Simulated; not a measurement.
# LuPt, a composed functional: a self-consistent calculation at fixed positions

Program: an electronic-structure code (development build), plane waves with its own PAW datasets. The cell is a known structure type with other elements put in, at an estimated volume. It was generated, and needn't be a real material.

## Input

Lengths are in Å, energies in eV and positions fractional. Keys for the starting density, mixing and convergence are left out.

```yaml
crystal:
  lattice:
    - [3.534894, 0.0, 0.0]
    - [0.0, 3.534894, 0.0]
    - [0.0, 0.0, 3.534894]
  atoms:
    - { symbol: Lu, position: [0.0, 0.0, 0.0] }
    - { symbol: Pt, position: [0.5, 0.5, 0.5] }
kpoints:
  mp_grid: { grid: [3, 3, 3], shift: [0, 0, 0] }
magnetization:
  spin_polarized: false
scf:
  occupations: { method: fermi_dirac }
hamiltonian:
  pseudopotentials: { kind: paw }
  xc: { exchange: pbe, correlation: pbe, exx: { coeff: 0.35 } }
basis:
  ecutwfc: 420
```

## Result

The hybrid ran on the mesh above. Its free energy and density were then corrected to a 5×5×5 mesh, by adding the change that a PBE run showed between the two meshes.

- Free energy: -27253.6062 eV per cell, -13626.8031 eV per atom (its zero depends on the PAW datasets)
- Valence electrons: 43
- k-points at the start of the run: 4
- Spin: not polarised

Electrons near each atom are the smooth valence density's integral over a sphere (radii in Å: Lu 1.40, Pt 1.40). The spheres may overlap, only waves up to 11 Å⁻¹ are summed, and the values aren't ionic charges.

| Atom | Electrons |
|---|---|
| Lu 1 | 22.75 |
| Pt 2 | 17.00 |

Long-wave Fourier components of the smooth valence density, as the integral over the cell of the density times exp(-iG·r), in electrons:

| h k l | d, Å | Re | Im |
|---|---|---|---|
| 0 0 1 | 3.535 | 6.14 | 0.00 |
| 0 1 0 | 3.535 | 6.14 | 0.00 |
| 1 0 0 | 3.535 | 6.14 | 0.00 |
| 0 1 1 | 2.499 | 24.1 | 0.00 |
| 0 1 -1 | 2.499 | 24.1 | 0.00 |
| 1 0 1 | 2.499 | 24.1 | 0.00 |
| 1 0 -1 | 2.499 | 24.1 | 0.00 |
| 1 1 0 | 2.499 | 24.1 | 0.00 |
| 1 -1 0 | 2.499 | 24.1 | 0.00 |
| 1 1 1 | 2.041 | 6.36 | 0.00 |
| 1 1 -1 | 2.041 | 6.36 | 0.00 |
| 1 -1 1 | 2.041 | 6.36 | 0.00 |
| 1 -1 -1 | 2.041 | 6.36 | 0.00 |
| 0 0 2 | 1.767 | 15.9 | 0.00 |

This state isn't known to be the ground state.
